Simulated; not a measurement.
# As4Pa2, a composed functional: a self-consistent calculation at fixed positions

Program: an electronic-structure code (development build), plane waves with its own PAW datasets. The cell matches entry 8000223 of the Crystallography Open Database, at 1.030 times its volume per atom.

## Input

Lengths are in Å, energies in eV and positions fractional. Keys for the starting density, mixing and convergence are left out.

```yaml
crystal:
  lattice:
    - [4.007391, 0.0, 0.0]
    - [0.0, 4.007391, 0.0]
    - [0.0, 0.0, 8.207678]
  atoms:
    - { symbol: As, position: [0.0, 0.5, 0.33] }
    - { symbol: As, position: [0.5, 0.0, 0.67] }
    - { symbol: As, position: [0.0, 0.0, 0.0] }
    - { symbol: As, position: [0.5, 0.5, 0.0] }
    - { symbol: Pa, position: [0.0, 0.5, 0.735] }
    - { symbol: Pa, position: [0.5, 0.0, 0.265] }
kpoints:
  mp_grid: { grid: [3, 3, 2], shift: [0, 0, 0] }
magnetization:
  spin_polarized: false
scf:
  occupations: { method: fermi_dirac }
hamiltonian:
  pseudopotentials: { kind: paw }
  xc: { preset: r2scan0, exx: 0.06 }
basis:
  ecutwfc: 500
```

## Result

The hybrid ran on the mesh above. Its free energy and density were then corrected to a 5×5×3 mesh, by adding the change that an r2SCAN run showed between the two meshes.

- Free energy: -46776.3665 eV per cell, -7796.0611 eV per atom (its zero depends on the PAW datasets)
- Valence electrons: 86
- k-points at the start of the run: 6
- Spin: not polarised

Electrons near each atom are the smooth valence density's integral over a sphere (radii in Å: As 1.40, Pa 1.40). The spheres may overlap, only waves up to 11 Å⁻¹ are summed, and the values aren't ionic charges.

| Atom | Electrons |
|---|---|
| As 1 | 14.30 |
| As 2 | 14.30 |
| As 3 | 14.19 |
| As 4 | 14.19 |
| Pa 5 | 9.65 |
| Pa 6 | 9.65 |

Long-wave Fourier components of the smooth valence density, as its integral over the cell times exp(-iG·r), in electrons:

| h k l | d, Å | Re | Im |
|---|---|---|---|
| 0 0 1 | 8.208 | 12.5 | 0.00 |
| 0 0 2 | 4.104 | -3.25 | 0.00 |
| 0 1 1 | 3.601 | 0.00 | 7.53 |
| 0 1 -1 | 3.601 | 0.00 | -7.53 |
| 1 0 1 | 3.601 | 0.00 | -7.53 |
| 1 0 -1 | 3.601 | 0.00 | 7.53 |
| 0 1 2 | 2.867 | 0.00 | -15.1 |
| 0 1 -2 | 2.867 | 0.00 | 15.1 |
| 1 0 2 | 2.867 | 0.00 | 15.1 |
| 1 0 -2 | 2.867 | 0.00 | -15.1 |
| 1 1 0 | 2.834 | -8.19 | 0.00 |
| 1 -1 0 | 2.834 | -8.19 | 0.00 |
| 0 0 3 | 2.736 | 39.7 | 0.00 |
| 1 1 1 | 2.679 | 28.2 | 0.00 |

This state isn't known to be the ground state.
